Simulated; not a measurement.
# CoPd, PBE: a self-consistent calculation at fixed positions

Program: an electronic-structure code (development build), plane waves with its own PAW datasets. The cell is a known structure type with other elements put in, at an estimated volume. It was generated, and needn't be a real material.

## Input

Lengths are in Å, energies in eV and positions fractional. Keys for the starting density, mixing and convergence are left out.

```yaml
crystal:
  lattice:
    - [0.0, 2.196455, 2.196455]
    - [2.196455, 0.0, 2.196455]
    - [2.196455, 2.196455, 0.0]
  atoms:
    - { symbol: Co, position: [0.0, 0.0, 0.0] }
    - { symbol: Pd, position: [0.5, 0.5, 0.5] }
kpoints:
  mp_grid: { grid: [7, 7, 7], shift: [0.0, 0.0, 0.0] }
magnetization:
  spin_polarized: false
scf:
  occupations: { method: fermi_dirac }
  lower_state_search: "off"
hamiltonian:
  pseudopotentials: { kind: paw }
  xc: pbe
basis:
  ecutwfc: 420
```

## Result

- Free energy: -12095.1160 eV per cell, -6047.5580 eV per atom (its zero depends on the PAW datasets)
- Energy extrapolated to zero smearing: -12095.0714 eV per cell
- Valence electrons: 35
- k-points at the start of the run: 20
- Spin: not polarised

Electrons near each atom are the smooth valence density's integral over a sphere (radii in Å: Co 1.39, Pd 1.40). The spheres may overlap, only waves up to 11 Å⁻¹ are summed, and the values aren't ionic charges.

| Atom | Electrons |
|---|---|
| Co 1 | 18.44 |
| Pd 2 | 18.29 |

Long-wave Fourier components of the smooth valence density, as its integral over the cell times exp(-iG·r), in electrons:

| h k l | d, Å | Re | Im |
|---|---|---|---|
| 0 0 1 | 2.536 | 1.52 | 0.00 |
| 0 1 0 | 2.536 | 1.52 | 0.00 |
| 1 0 0 | 2.536 | 1.52 | 0.00 |
| 1 1 1 | 2.536 | 1.52 | 0.00 |
| 0 1 1 | 2.196 | 18.8 | 0.00 |
| 1 0 1 | 2.196 | 18.8 | 0.00 |
| 1 1 0 | 2.196 | 18.8 | 0.00 |
| 0 1 -1 | 1.553 | 12.0 | 0.00 |
| 1 0 -1 | 1.553 | 12.0 | 0.00 |
| 1 1 2 | 1.553 | 12.0 | 0.00 |
| 1 2 1 | 1.553 | 12.0 | 0.00 |
| 1 -1 0 | 1.553 | 12.0 | 0.00 |
| 2 1 1 | 1.553 | 12.0 | 0.00 |
| 0 1 2 | 1.325 | 3.03 | 0.00 |

This state isn't known to be the ground state.
